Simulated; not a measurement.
# Ti, PBE: a self-consistent calculation at fixed positions

Program: an electronic-structure code (development build), plane waves with its own PAW datasets. The cell is a known structure type with other elements put in, then strained and with its atoms displaced. It was generated, and needn't be a real material.

## Input

Lengths are in Å, energies in eV and positions fractional. Keys for the starting density, mixing and convergence are left out.

```yaml
crystal:
  lattice:
    - [0.023012, 1.959792, 1.925425]
    - [2.034812, -0.007602, 1.956039]
    - [2.026311, 1.981905, 0.000899]
  atoms:
    - { symbol: Ti, position: [0.091839, 0.029791, 0.95115] }
kpoints:
  mp_grid: { grid: [8, 8, 8], shift: [0.0, 0.0, 0.5] }
magnetization:
  spin_polarized: false
scf:
  occupations: { method: fermi_dirac }
  lower_state_search: "off"
hamiltonian:
  pseudopotentials: { kind: paw }
  xc: pbe
basis:
  ecutwfc: 420
```

## Result

- Free energy: -2499.5470 eV per cell, -2499.5470 eV per atom (its zero depends on the PAW datasets)
- Energy extrapolated to zero smearing: -2499.5218 eV per cell
- Valence electrons: 12
- k-points at the start of the run: 256
- Spin: not polarised

Electrons near each atom are the smooth valence density's integral over a sphere (radii in Å: Ti 1.40). The spheres may overlap, only waves up to 11 Å⁻¹ are summed, and the values aren't ionic charges.

| Atom | Electrons |
|---|---|
| Ti 1 | 11.18 |

Long-wave Fourier components of the smooth valence density, as its integral over the cell times exp(-iG·r), in electrons:

| h k l | d, Å | Re | Im |
|---|---|---|---|
| 0 1 0 | 2.301 | 5.57 | -1.06 |
| 1 1 1 | 2.289 | 5.06 | -2.49 |
| 0 0 1 | 2.288 | 5.37 | 1.70 |
| 1 0 0 | 2.254 | 4.64 | -3.02 |
| 0 1 1 | 2.019 | 4.84 | 0.58 |
| 1 0 1 | 1.974 | 4.58 | -1.27 |
| 1 1 0 | 1.940 | 3.35 | -3.21 |
| 1 1 2 | 1.417 | 2.66 | -0.40 |
| 1 2 1 | 1.410 | 2.12 | -1.60 |
| 1 -1 0 | 1.406 | 2.44 | -1.00 |
| 0 1 -1 | 1.395 | 2.27 | -1.22 |
| 1 0 -1 | 1.388 | 1.62 | -1.97 |
| 2 1 1 | 1.373 | 1.27 | -2.13 |
| 1 2 2 | 1.216 | 1.59 | -0.56 |

This state isn't known to be the ground state.
